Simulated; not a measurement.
# O8Be6Sr2, r2SCAN: a self-consistent calculation at fixed positions

Program: an electronic-structure code (development build), plane waves with its own PAW datasets. The cell is strained, with displaced atoms. It was generated, and needn't be a real material.

## Input

Lengths are in Å, energies in eV and positions fractional. Keys for the starting density, mixing and convergence are left out.

```yaml
crystal:
  lattice:
    - [4.713353, 0.059349, 0.001778]
    - [-2.305278, 3.957802, 0.058975]
    - [0.003455, 0.134307, 9.272337]
  atoms:
    - { symbol: O, position: [0.666914, 0.339493, 0.25362] }
    - { symbol: O, position: [0.33053, 0.657145, 0.75044] }
    - { symbol: Be, position: [0.003624, 0.995842, 0.998031] }
    - { symbol: Be, position: [0.99628, 0.997984, 0.497324] }
    - { symbol: O, position: [0.661473, 0.002104, 0.000485] }
    - { symbol: O, position: [0.338746, 0.331703, 0.491651] }
    - { symbol: O, position: [0.002511, 0.664291, 0.99851] }
    - { symbol: O, position: [0.677453, 0.006563, 0.494596] }
    - { symbol: O, position: [0.328958, 0.336986, 0.999609] }
    - { symbol: O, position: [0.003838, 0.67279, 0.499905] }
    - { symbol: Sr, position: [0.346375, 0.678185, 0.245956] }
    - { symbol: Sr, position: [0.670805, 0.337439, 0.75241] }
    - { symbol: Be, position: [0.335208, 0.665257, 0.560179] }
    - { symbol: Be, position: [0.338255, 0.676533, 0.930157] }
    - { symbol: Be, position: [0.666373, 0.328761, 0.070327] }
    - { symbol: Be, position: [0.656251, 0.340682, 0.432872] }
kpoints:
  mp_grid: { grid: [5, 5, 2], shift: [0.0, 0.0, 0.5] }
magnetization:
  spin_polarized: false
scf:
  occupations: { method: fermi_dirac, width: 0.0396 }
  lower_state_search: "off"
hamiltonian:
  pseudopotentials: { kind: paw }
  xc: r2scan
basis:
  ecutwfc: 500
```

## Result

- Free energy: -12245.1877 eV per cell, -765.3242 eV per atom (its zero depends on the PAW datasets)
- Energy extrapolated to zero smearing: -12245.1877 eV per cell
- Valence electrons: 80
- k-points at the start of the run: 25
- Spin: not polarised

Electrons near each atom are the smooth valence density's integral over a sphere (radii in Å: O 0.95, Be 1.31, Sr 1.40). The spheres may overlap, only waves up to 11 Å⁻¹ are summed, and the values aren't ionic charges.

| Atom | Electrons |
|---|---|
| O 1 | 5.77 |
| O 2 | 5.75 |
| Be 3 | 4.49 |
| Be 4 | 4.86 |
| O 5 | 5.89 |
| O 6 | 5.92 |
| O 7 | 5.90 |
| O 8 | 5.90 |
| O 9 | 5.88 |
| O 10 | 5.90 |
| Sr 11 | 8.02 |
| Sr 12 | 8.01 |
| Be 13 | 3.74 |
| Be 14 | 4.17 |
| Be 15 | 3.89 |
| Be 16 | 4.32 |

Long-wave Fourier components of the smooth valence density, as the integral over the cell of the density times exp(-iG·r), in electrons:

| h k l | d, Å | Re | Im |
|---|---|---|---|
| 0 0 1 | 9.269 | 0.19 | -0.55 |
| 0 0 2 | 4.635 | 13.3 | 1.33 |
| 1 0 0 | 4.102 | -11.9 | 0.18 |
| 1 -1 0 | 4.012 | -11.3 | -0.02 |
| 0 1 0 | 3.985 | -11.7 | 0.09 |
| 1 0 1 | 3.773 | -0.05 | 0.35 |
| 1 0 -1 | 3.730 | -0.44 | -1.45 |
| 1 -1 -1 | 3.702 | -0.64 | 0.79 |
| 0 1 1 | 3.701 | -0.33 | -0.39 |
| 1 -1 1 | 3.662 | -0.77 | 0.33 |
| 0 1 -1 | 3.623 | -0.34 | 0.88 |
| 1 0 2 | 3.095 | 10.0 | -0.73 |
| 0 0 3 | 3.090 | -0.35 | -1.15 |
| 0 1 2 | 3.067 | 11.0 | -0.36 |

This state isn't known to be the ground state.
